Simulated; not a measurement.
# Ni4O8H4, PBE +U: a self-consistent calculation at fixed positions

Program: an electronic-structure code (development build), plane waves with its own PAW datasets. The cell is a known structure type with other elements put in, at an estimated volume. It was generated, and needn't be a real material.

## Input

Lengths are in Å, energies in eV and positions fractional. Keys for the starting density, mixing and convergence are left out.

```yaml
crystal:
  lattice:
    - [4.88182135, 0.0, 2.96053722]
    - [0.0, 4.38246562, 0.0]
    - [4.88182135, 0.0, -2.96053722]
  atoms:
    - { symbol: Ni, position: [0.0, 0.29, 0.0] }
    - { symbol: Ni, position: [0.5, 0.29, 0.5] }
    - { symbol: Ni, position: [0.0, 0.71, 0.5] }
    - { symbol: Ni, position: [0.5, 0.71, 0.0] }
    - { symbol: O, position: [0.175, 0.475, 0.175] }
    - { symbol: O, position: [0.675, 0.475, 0.675] }
    - { symbol: O, position: [0.175, 0.525, 0.675] }
    - { symbol: O, position: [0.675, 0.525, 0.175] }
    - { symbol: O, position: [0.324, 0.007, 0.324] }
    - { symbol: O, position: [0.824, 0.007, 0.824] }
    - { symbol: O, position: [0.324, 0.993, 0.824] }
    - { symbol: O, position: [0.824, 0.993, 0.324] }
    - { symbol: H, position: [0.2645, 0.22, 0.2645] }
    - { symbol: H, position: [0.7645, 0.22, 0.7645] }
    - { symbol: H, position: [0.2645, 0.78, 0.7645] }
    - { symbol: H, position: [0.7645, 0.78, 0.2645] }
kpoints:
  mp_grid: { grid: [4, 4, 4], shift: [0.0, 0.0, 0.0] }
magnetization:
  spin_polarized: true
scf:
  occupations: { method: fermi_dirac }
hamiltonian:
  pseudopotentials: { kind: paw }
  xc: pbe
  hubbard:
    projectors: all-electron-ortho-atomic
    sites: [{ species: Ni, l: d, u_eff: 3.84 }]
basis:
  ecutwfc: 420
```

## Result

- Free energy: -27948.4462 eV per cell, -1746.7779 eV per atom (its zero depends on the PAW datasets)
- Energy extrapolated to zero smearing: -27948.3784 eV per cell
- Valence electrons: 124
- k-points at the start of the run: 21
- Spin: collinear
- Total spin moment of the cell: about 4.0 μB

Electrons near each atom are the smooth valence density's integral over a sphere (radii in Å: Ni 1.38, O 0.95, H 0.66). The spheres may overlap, only waves up to 11 Å⁻¹ are summed, and the values aren't ionic charges. The spin moments are the program's own, from other spheres that don't overlap.

| Atom | Electrons | Spin moment, μB |
|---|---|---|
| Ni 1 | 17.99 | 1.16 |
| Ni 2 | 17.99 | 1.16 |
| Ni 3 | 17.99 | 1.16 |
| Ni 4 | 17.99 | 1.16 |
| O 5 | 5.68 | -0.07 |
| O 6 | 5.68 | -0.07 |
| O 7 | 5.68 | -0.07 |
| O 8 | 5.68 | -0.07 |
| O 9 | 5.69 | -0.06 |
| O 10 | 5.69 | -0.06 |
| O 11 | 5.69 | -0.06 |
| O 12 | 5.69 | -0.06 |
| H 13 | 0.84 | 0.00 |
| H 14 | 0.84 | 0.00 |
| H 15 | 0.84 | 0.00 |
| H 16 | 0.84 | 0.00 |

Long-wave Fourier components of the smooth valence density, as the integral over the cell of the density times exp(-iG·r), in electrons:

| h k l | d, Å | Re | Im |
|---|---|---|---|
| 0 1 0 | 4.383 | -14.4 | 0.00 |
| 1 1 1 | 3.261 | -1.29 | -49.4 |
| 1 -1 1 | 3.261 | 1.29 | 49.4 |
| 0 0 2 | 2.531 | 28.9 | 0.10 |
| 2 0 0 | 2.531 | 28.9 | 0.10 |
| 1 1 -1 | 2.453 | 0.00 | -51.4 |
| 1 -1 -1 | 2.453 | 0.00 | 51.4 |
| 2 0 2 | 2.441 | 40.7 | -0.60 |
| 0 1 2 | 2.192 | -11.7 | 21.6 |
| 0 1 -2 | 2.192 | -11.7 | -21.6 |
| 2 1 0 | 2.192 | -11.7 | 21.6 |
| 2 -1 0 | 2.192 | -11.7 | 21.6 |
| 0 2 0 | 2.191 | -14.3 | 0.00 |
| 2 1 2 | 2.132 | -10.5 | -24.8 |

This state isn't known to be the ground state.
